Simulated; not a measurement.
# Pb8N6Na2, a composed functional: a self-consistent calculation at fixed positions

Program: an electronic-structure code (development build), plane waves with its own PAW datasets. The cell is a known structure type with other elements put in, at an estimated volume. It was generated, and needn't be a real material.

## Input

Lengths are in Å, energies in eV and positions fractional. Keys for the starting density, mixing and convergence are left out.

```yaml
crystal:
  lattice:
    - [6.135328, 0.0, 0.0]
    - [3.067664, -7.295358, 0.0]
    - [0.0, 0.0, -9.349473]
  atoms:
    - { symbol: Pb, position: [0.27038, 0.90464, 0.75] }
    - { symbol: Pb, position: [0.72962, 0.09536, 0.25] }
    - { symbol: Pb, position: [0.17502, 0.09536, 0.25] }
    - { symbol: Pb, position: [0.82498, 0.90464, 0.75] }
    - { symbol: "N", position: [0.7675, 0.465, 0.75] }
    - { symbol: "N", position: [0.2325, 0.535, 0.25] }
    - { symbol: Na, position: [0.0, 0.0, 0.0] }
    - { symbol: Na, position: [0.0, 0.0, 0.5] }
    - { symbol: "N", position: [0.3878, 0.2244, 0.5542] }
    - { symbol: "N", position: [0.6122, 0.7756, 0.0542] }
    - { symbol: "N", position: [0.6122, 0.7756, 0.4458] }
    - { symbol: "N", position: [0.3878, 0.2244, 0.9458] }
    - { symbol: Pb, position: [0.17276, 0.65448, 0.61344] }
    - { symbol: Pb, position: [0.82724, 0.34552, 0.11344] }
    - { symbol: Pb, position: [0.82724, 0.34552, 0.38656] }
    - { symbol: Pb, position: [0.17276, 0.65448, 0.88656] }
kpoints:
  mp_grid: { grid: [3, 3, 2], shift: [0.0, 0.0, 0.0] }
magnetization:
  spin_polarized: false
scf:
  occupations: { method: methfessel_paxton, width: 0.1142 }
  lower_state_search: "off"
hamiltonian:
  pseudopotentials: { kind: paw }
  xc:
    exchange: { pbe: { weight: 1.0, kappa: 0.948, mu: 0.1914 } }
    correlation: lda
basis:
  ecutwfc: 420
```

## Result

- Free energy: -100949.0916 eV per cell, -6309.3182 eV per atom (its zero depends on the PAW datasets)
- Energy extrapolated to zero smearing: -100949.0898 eV per cell
- Valence electrons: 160
- k-points at the start of the run: 8
- Spin: not polarised

Electrons near each atom are the smooth valence density's integral over a sphere (radii in Å: Pb 1.40, N 1.02, Na 1.40). The spheres may overlap, only waves up to 11 Å⁻¹ are summed, and the values aren't ionic charges.

| Atom | Electrons |
|---|---|
| Pb 1 | 12.29 |
| Pb 2 | 12.29 |
| Pb 3 | 12.29 |
| Pb 4 | 12.29 |
| N 5 | 4.15 |
| N 6 | 4.15 |
| Na 7 | 8.59 |
| Na 8 | 8.59 |
| N 9 | 4.17 |
| N 10 | 4.17 |
| N 11 | 4.17 |
| N 12 | 4.17 |
| Pb 13 | 12.30 |
| Pb 14 | 12.30 |
| Pb 15 | 12.30 |
| Pb 16 | 12.30 |

Long-wave Fourier components of the smooth valence density, as its integral over the cell times exp(-iG·r), in electrons:

| h k l | d, Å | Re | Im |
|---|---|---|---|
| 0 1 0 | 7.295 | 23.1 | 0.00 |
| 0 1 1 | 5.752 | -42.3 | 0.00 |
| 0 1 -1 | 5.752 | 42.3 | 0.00 |
| 1 0 0 | 5.656 | 31.5 | 0.00 |
| 1 1 0 | 5.656 | 31.5 | 0.00 |
| 1 0 1 | 4.839 | 21.8 | 0.00 |
| 1 0 -1 | 4.839 | -21.8 | 0.00 |
| 1 1 1 | 4.839 | -21.8 | 0.00 |
| 1 1 -1 | 4.839 | 21.8 | 0.00 |
| 0 0 2 | 4.675 | -15.7 | 0.00 |
| 0 1 2 | 3.936 | -9.82 | 0.00 |
| 0 1 -2 | 3.936 | -9.82 | 0.00 |
| 1 2 0 | 3.811 | -12.6 | 0.00 |
| 1 -1 0 | 3.811 | -12.6 | 0.00 |

This state isn't known to be the ground state.
